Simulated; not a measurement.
# O6Sr2CdV, PBEsol +U: a self-consistent calculation at fixed positions

Program: an electronic-structure code (development build), plane waves with its own PAW datasets. The cell is a known structure type with other elements put in, then strained and with its atoms displaced. It was generated, and needn't be a real material.

## Input

Lengths are in Å, energies in eV and positions fractional. Keys for the starting density, mixing and convergence are left out.

```yaml
crystal:
  lattice:
    - [-0.079838, 5.400894, 0.003956]
    - [5.454052, -0.079838, 0.000765]
    - [2.686514, 2.657461, -4.223347]
  atoms:
    - { symbol: O, position: [0.227104, 0.220236, 0.553043] }
    - { symbol: O, position: [0.781058, 0.780013, 0.449757] }
    - { symbol: Sr, position: [0.742996, 0.242211, 0.492867] }
    - { symbol: Sr, position: [0.251182, 0.758141, 0.501127] }
    - { symbol: O, position: [0.281911, 0.198626, 0.004614] }
    - { symbol: O, position: [0.20481, 0.71541, 0.005013] }
    - { symbol: O, position: [0.719256, 0.791621, 0.997746] }
    - { symbol: O, position: [0.794722, 0.294877, 0.98861] }
    - { symbol: Cd, position: [0.504738, 0.504102, 0.990595] }
    - { symbol: V, position: [0.990804, 0.993248, 0.011274] }
kpoints:
  mp_grid: { grid: [4, 4, 4], shift: [0.0, 0.5, 0.5] }
magnetization:
  spin_polarized: true
scf:
  occupations: { method: fermi_dirac }
hamiltonian:
  pseudopotentials: { kind: paw }
  xc: pbesol
  hubbard:
    projectors: all-electron-ortho-atomic
    sites: [{ species: V, l: d, u_eff: 2.26 }, { species: O, l: p, u_eff: 0.0 }]
    v: [{ species: [V, O], l: [d, p], v: 1.12, r_cut: 2.225 }]
basis:
  ecutwfc: 420
```

## Result

- Free energy: -21424.6353 eV per cell, -2142.4635 eV per atom (its zero depends on the PAW datasets)
- Energy extrapolated to zero smearing: -21424.5905 eV per cell
- Valence electrons: 89
- k-points at the start of the run: 32
- Spin: collinear, with every site's spin moment under 0.01 μB

Electrons near each atom are the smooth valence density's integral over a sphere (radii in Å: O 0.95, Sr 1.40, Cd 1.40, V 1.40). The spheres may overlap, only waves up to 11 Å⁻¹ are summed, and the values aren't ionic charges.

| Atom | Electrons |
|---|---|
| O 1 | 5.62 |
| O 2 | 5.67 |
| Sr 3 | 8.05 |
| Sr 4 | 8.05 |
| O 5 | 5.69 |
| O 6 | 5.66 |
| O 7 | 5.70 |
| O 8 | 5.67 |
| Cd 9 | 19.57 |
| V 10 | 13.62 |

Long-wave Fourier components of the smooth valence density, as its integral over the cell times exp(-iG·r), in electrons:

| h k l | d, Å | Re | Im |
|---|---|---|---|
| 0 1 0 | 4.582 | -3.06 | 1.00 |
| 0 1 1 | 4.581 | -5.00 | -0.75 |
| 1 0 0 | 4.553 | -3.82 | 0.99 |
| 1 0 1 | 4.547 | -3.68 | -0.54 |
| 0 0 1 | 4.226 | 24.0 | 0.22 |
| 1 -1 0 | 3.894 | 21.9 | -1.07 |
| 1 1 1 | 3.781 | 21.9 | -0.75 |
| 1 -1 -1 | 2.865 | 20.2 | -0.33 |
| 1 -1 1 | 2.862 | 20.1 | 0.10 |
| 1 1 0 | 2.820 | 19.8 | -0.03 |
| 1 1 2 | 2.816 | 20.0 | 1.29 |
| 0 2 1 | 2.726 | 22.1 | 0.21 |
| 2 0 1 | 2.700 | 21.5 | 0.23 |
| 0 1 -1 | 2.503 | -8.59 | 1.99 |

This state isn't known to be the ground state.
